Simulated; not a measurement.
# Y2O4Cu2, PBE: a self-consistent calculation at fixed positions

Program: an electronic-structure code (development build), plane waves with its own PAW datasets. The cell is strained, with displaced atoms. It was generated, and needn't be a real material.

## Input

Lengths are in Å, energies in eV and positions fractional. Keys for the starting density, mixing and convergence are left out.

```yaml
crystal:
  lattice:
    - [1.790762, 3.103229, -0.001566]
    - [-1.789193, 3.102323, -0.000849]
    - [-0.002311, -0.004494, 11.544574]
  atoms:
    - { symbol: "Y", position: [0.985156, 0.045582, 0.002871] }
    - { symbol: "Y", position: [0.992855, 0.007477, 0.496357] }
    - { symbol: O, position: [0.359344, 0.339782, 0.089623] }
    - { symbol: O, position: [0.643157, 0.678681, 0.59423] }
    - { symbol: O, position: [0.327301, 0.330909, 0.408168] }
    - { symbol: O, position: [0.632748, 0.707955, 0.915782] }
    - { symbol: Cu, position: [0.339379, 0.323337, 0.243085] }
    - { symbol: Cu, position: [0.678391, 0.66837, 0.744348] }
kpoints:
  mp_grid: { grid: [6, 6, 2], shift: [0.0, 0.0, 0.0] }
magnetization:
  spin_polarized: false
scf:
  occupations: { method: fermi_dirac }
  lower_state_search: "off"
hamiltonian:
  pseudopotentials: { kind: paw }
  xc: pbe
basis:
  ecutwfc: 420
```

## Result

- Free energy: -23226.2350 eV per cell, -2903.2794 eV per atom (its zero depends on the PAW datasets)
- Energy extrapolated to zero smearing: -23226.2350 eV per cell
- Valence electrons: 84
- k-points at the start of the run: 40
- Spin: not polarised

Electrons near each atom are the smooth valence density's integral over a sphere (radii in Å: Y 1.40, O 0.95, Cu 1.40). The spheres may overlap, only waves up to 11 Å⁻¹ are summed, and the values aren't ionic charges.

| Atom | Electrons |
|---|---|
| Y 1 | 8.99 |
| Y 2 | 8.91 |
| O 3 | 5.76 |
| O 4 | 5.75 |
| O 5 | 5.70 |
| O 6 | 5.69 |
| Cu 7 | 18.97 |
| Cu 8 | 18.95 |

Long-wave Fourier components of the smooth valence density, as the integral over the cell of the density times exp(-iG·r), in electrons:

| h k l | d, Å | Re | Im |
|---|---|---|---|
| 0 0 1 | 11.545 | 0.41 | -0.49 |
| 0 0 2 | 5.772 | -8.12 | -2.91 |
| 0 0 3 | 3.848 | 0.82 | -0.86 |
| 1 1 0 | 3.103 | -13.8 | -0.36 |
| 1 0 0 | 3.102 | -14.5 | 0.92 |
| 0 1 0 | 3.100 | -11.1 | -1.47 |
| 1 1 -1 | 2.997 | -32.5 | 1.67 |
| 1 0 -1 | 2.996 | 31.9 | -1.17 |
| 1 1 1 | 2.996 | 33.1 | -0.66 |
| 1 0 1 | 2.995 | -34.1 | 0.39 |
| 0 1 -1 | 2.994 | 34.5 | -1.70 |
| 0 1 1 | 2.994 | -34.1 | -1.86 |
| 0 0 4 | 2.886 | 27.3 | 5.16 |
| 1 1 -2 | 2.734 | 21.0 | -1.42 |

This state isn't known to be the ground state.
